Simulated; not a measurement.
# P2Cd2Y, r2SCAN: a self-consistent calculation at fixed positions

Program: an electronic-structure code (development build), plane waves with its own PAW datasets. The cell is a known structure type with other elements put in, at an estimated volume. It was generated, and needn't be a real material.

## Input

Lengths are in Å, energies in eV and positions fractional. Keys for the starting density, mixing and convergence are left out.

```yaml
crystal:
  lattice:
    - [0.0, 4.254831, 0.0]
    - [4.254831, 0.0, 0.0]
    - [2.127415, 2.127415, -5.144608]
  atoms:
    - { symbol: P, position: [0.375, 0.375, 0.25] }
    - { symbol: P, position: [0.625, 0.625, 0.75] }
    - { symbol: Cd, position: [0.75, 0.25, 0.5] }
    - { symbol: Cd, position: [0.25, 0.75, 0.5] }
    - { symbol: "Y", position: [0.0, 0.0, 0.0] }
kpoints:
  mp_grid: { grid: [5, 5, 4], shift: [0.5, 0.5, 0.5] }
magnetization:
  spin_polarized: false
scf:
  occupations: { method: fermi_dirac, width: 0.0975 }
  lower_state_search: "off"
hamiltonian:
  pseudopotentials: { kind: paw }
  xc: r2scan
basis:
  ecutwfc: 500
```

## Result

- Free energy: -21914.0318 eV per cell, -4382.8064 eV per atom (its zero depends on the PAW datasets)
- Energy extrapolated to zero smearing: -21913.9920 eV per cell
- Valence electrons: 61
- k-points at the start of the run: 30
- Spin: not polarised

Electrons near each atom are the smooth valence density's integral over a sphere (radii in Å: P 1.39, Cd 1.40, Y 1.40). The spheres may overlap, only waves up to 11 Å⁻¹ are summed, and the values aren't ionic charges.

| Atom | Electrons |
|---|---|
| P 1 | 4.80 |
| P 2 | 4.80 |
| Cd 3 | 19.16 |
| Cd 4 | 19.16 |
| Y 5 | 8.78 |

Long-wave Fourier components of the smooth valence density, as its integral over the cell times exp(-iG·r), in electrons:

| h k l | d, Å | Re | Im |
|---|---|---|---|
| 0 0 1 | 5.145 | -26.3 | 0.00 |
| 0 1 0 | 3.932 | 2.76 | 0.00 |
| 0 1 1 | 3.932 | 2.76 | 0.00 |
| 1 0 0 | 3.932 | 2.76 | 0.00 |
| 1 0 1 | 3.932 | 2.76 | 0.00 |
| 1 1 1 | 3.009 | -18.1 | 0.00 |
| 1 -1 0 | 3.009 | -18.1 | 0.00 |
| 0 1 2 | 2.670 | 6.40 | 0.00 |
| 0 1 -1 | 2.670 | 6.40 | 0.00 |
| 1 0 2 | 2.670 | 6.40 | 0.00 |
| 1 0 -1 | 2.670 | 6.40 | 0.00 |
| 1 1 0 | 2.597 | 28.4 | 0.00 |
| 1 1 2 | 2.597 | 28.4 | 0.00 |
| 1 -1 1 | 2.597 | 28.4 | 0.00 |

This state isn't known to be the ground state.
